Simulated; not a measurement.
# Ba4Zn2N3, r2SCAN: a self-consistent calculation at fixed positions

Program: an electronic-structure code (development build), plane waves with its own PAW datasets. The cell is a crystal's, with a point defect. It was generated, and needn't be a real material.

## Input

Lengths are in Å, energies in eV and positions fractional. Keys for the starting density, mixing and convergence are left out.

```yaml
crystal:
  lattice:
    - [-1.965175, 1.910331, 6.460752]
    - [4.146086, 0.010894, 0.065148]
    - [0.021787, 8.294856, -0.20092]
  atoms:
    - { symbol: Ba, position: [0.69166, 0.342279, 0.328313] }
    - { symbol: Ba, position: [0.688369, 0.350198, 0.824024] }
    - { symbol: Ba, position: [0.309837, 0.653616, 0.174845] }
    - { symbol: Ba, position: [0.31252, 0.658042, 0.673899] }
    - { symbol: Zn, position: [0.001981, 0.994618, 0.001032] }
    - { symbol: Zn, position: [0.00399, 9.3e-05, 0.498959] }
    - { symbol: "N", position: [0.277739, 0.137994, 0.927757] }
    - { symbol: "N", position: [0.280015, 0.138307, 0.430761] }
    - { symbol: "N", position: [0.712986, 0.849458, 0.071846] }
kpoints:
  mp_grid: { grid: [3, 5, 3], shift: [0.0, 0.0, 0.0] }
magnetization:
  spin_polarized: false
scf:
  occupations: { method: gaussian, width: 0.01 }
  lower_state_search: "off"
hamiltonian:
  pseudopotentials: { kind: paw }
  xc: r2scan
basis:
  ecutwfc: 500
```

## Result

- Free energy: -31667.8605 eV per cell, -3518.6512 eV per atom (its zero depends on the PAW datasets)
- Energy extrapolated to zero smearing: -31667.8604 eV per cell
- Valence electrons: 79
- k-points at the start of the run: 23
- Spin: not polarised

Electrons near each atom are the smooth valence density's integral over a sphere (radii in Å: Ba 1.40, Zn 1.40, N 1.02). The spheres may overlap, only waves up to 11 Å⁻¹ are summed, and the values aren't ionic charges.

| Atom | Electrons |
|---|---|
| Ba 1 | 7.40 |
| Ba 2 | 7.39 |
| Ba 3 | 7.40 |
| Ba 4 | 7.38 |
| Zn 5 | 11.94 |
| Zn 6 | 11.61 |
| N 7 | 4.77 |
| N 8 | 4.77 |
| N 9 | 4.70 |

Long-wave Fourier components of the smooth valence density, as its integral over the cell times exp(-iG·r), in electrons:

| h k l | d, Å | Re | Im |
|---|---|---|---|
| 0 0 1 | 8.013 | 4.07 | -2.17 |
| 1 0 0 | 6.535 | 7.72 | -5.18 |
| 1 0 1 | 5.865 | 0.94 | 4.25 |
| 1 0 -1 | 4.522 | -2.91 | 3.60 |
| 0 0 2 | 4.006 | 15.4 | 3.28 |
| 0 1 0 | 3.987 | 15.7 | -2.61 |
| 1 -1 0 | 3.915 | 16.0 | -4.00 |
| 1 0 2 | 3.896 | 16.4 | -3.35 |
| 0 1 1 | 3.683 | 3.37 | 2.26 |
| 1 -1 1 | 3.636 | 4.14 | 1.62 |
| 0 1 -1 | 3.466 | 0.54 | 4.35 |
| 1 -1 -1 | 3.410 | 0.85 | 3.39 |
| 2 0 1 | 3.345 | -3.73 | -0.32 |
| 2 0 0 | 3.268 | -4.88 | 0.82 |

This state isn't known to be the ground state.
